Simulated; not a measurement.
# Bi2Sb2O8, r2SCAN: a self-consistent calculation at fixed positions

Program: an electronic-structure code (development build), plane waves with its own PAW datasets. The cell is strained, with displaced atoms. It was generated, and needn't be a real material.

## Input

Lengths are in Å, energies in eV and positions fractional. Keys for the starting density, mixing and convergence are left out.

```yaml
crystal:
  lattice:
    - [0.002638, 4.889657, -0.002226]
    - [5.448031, 0.002948, -0.002999]
    - [-1.580992, 2.446618, -5.808987]
  atoms:
    - { symbol: Bi, position: [0.816902, 0.725683, 0.486864] }
    - { symbol: Bi, position: [0.226713, 0.23887, 0.479839] }
    - { symbol: Sb, position: [0.998002, 0.97844, 0.006065] }
    - { symbol: Sb, position: [0.490547, 0.497249, 0.017969] }
    - { symbol: O, position: [0.007106, 0.966469, 0.702468] }
    - { symbol: O, position: [0.177398, 0.53335, 0.327305] }
    - { symbol: O, position: [0.003232, 0.067084, 0.306981] }
    - { symbol: O, position: [0.811193, 0.468151, 0.69438] }
    - { symbol: O, position: [0.349757, 0.190022, 0.87279] }
    - { symbol: O, position: [0.72484, 0.324501, 0.143463] }
    - { symbol: O, position: [0.634603, 0.861773, 0.138366] }
    - { symbol: O, position: [0.26296, 0.671108, 0.868516] }
kpoints:
  mp_grid: { grid: [4, 4, 3], shift: [0.5, 0.0, 0.0] }
magnetization:
  spin_polarized: false
scf:
  occupations: { method: fermi_dirac, width: 0.0347 }
  lower_state_search: "off"
hamiltonian:
  pseudopotentials: { kind: paw }
  xc: r2scan
basis:
  ecutwfc: 500
```

## Result

- Free energy: -42363.5005 eV per cell, -3530.2917 eV per atom (its zero depends on the PAW datasets)
- Energy extrapolated to zero smearing: -42363.5005 eV per cell
- Valence electrons: 108
- k-points at the start of the run: 24
- Spin: not polarised

Electrons near each atom are the smooth valence density's integral over a sphere (radii in Å: Bi 1.40, Sb 1.40, O 0.95). The spheres may overlap, only waves up to 11 Å⁻¹ are summed, and the values aren't ionic charges.

| Atom | Electrons |
|---|---|
| Bi 1 | 13.18 |
| Bi 2 | 13.02 |
| Sb 3 | 14.14 |
| Sb 4 | 13.57 |
| O 5 | 5.82 |
| O 6 | 6.02 |
| O 7 | 5.93 |
| O 8 | 5.80 |
| O 9 | 5.74 |
| O 10 | 5.75 |
| O 11 | 5.81 |
| O 12 | 5.76 |

Long-wave Fourier components of the smooth valence density, as the integral over the cell of the density times exp(-iG·r), in electrons:

| h k l | d, Å | Re | Im |
|---|---|---|---|
| 0 0 1 | 5.809 | 7.32 | -4.35 |
| 0 1 0 | 5.257 | -0.87 | -0.84 |
| 0 1 -1 | 4.534 | 4.30 | 1.22 |
| 1 0 1 | 4.508 | -11.3 | 1.08 |
| 1 0 0 | 4.505 | 12.8 | -1.83 |
| 1 1 0 | 3.609 | 8.30 | 2.92 |
| 1 -1 1 | 3.606 | 11.5 | 1.63 |
| 0 1 1 | 3.471 | 0.05 | 0.62 |
| 1 1 1 | 3.264 | 34.4 | 3.64 |
| 1 -1 0 | 3.259 | 32.8 | -3.75 |
| 1 0 2 | 3.037 | 18.1 | 1.02 |
| 1 0 -1 | 3.034 | -17.3 | -0.85 |
| 0 0 2 | 2.904 | 16.4 | 1.99 |
| 1 1 -1 | 2.900 | 26.7 | 1.62 |

This state isn't known to be the ground state.
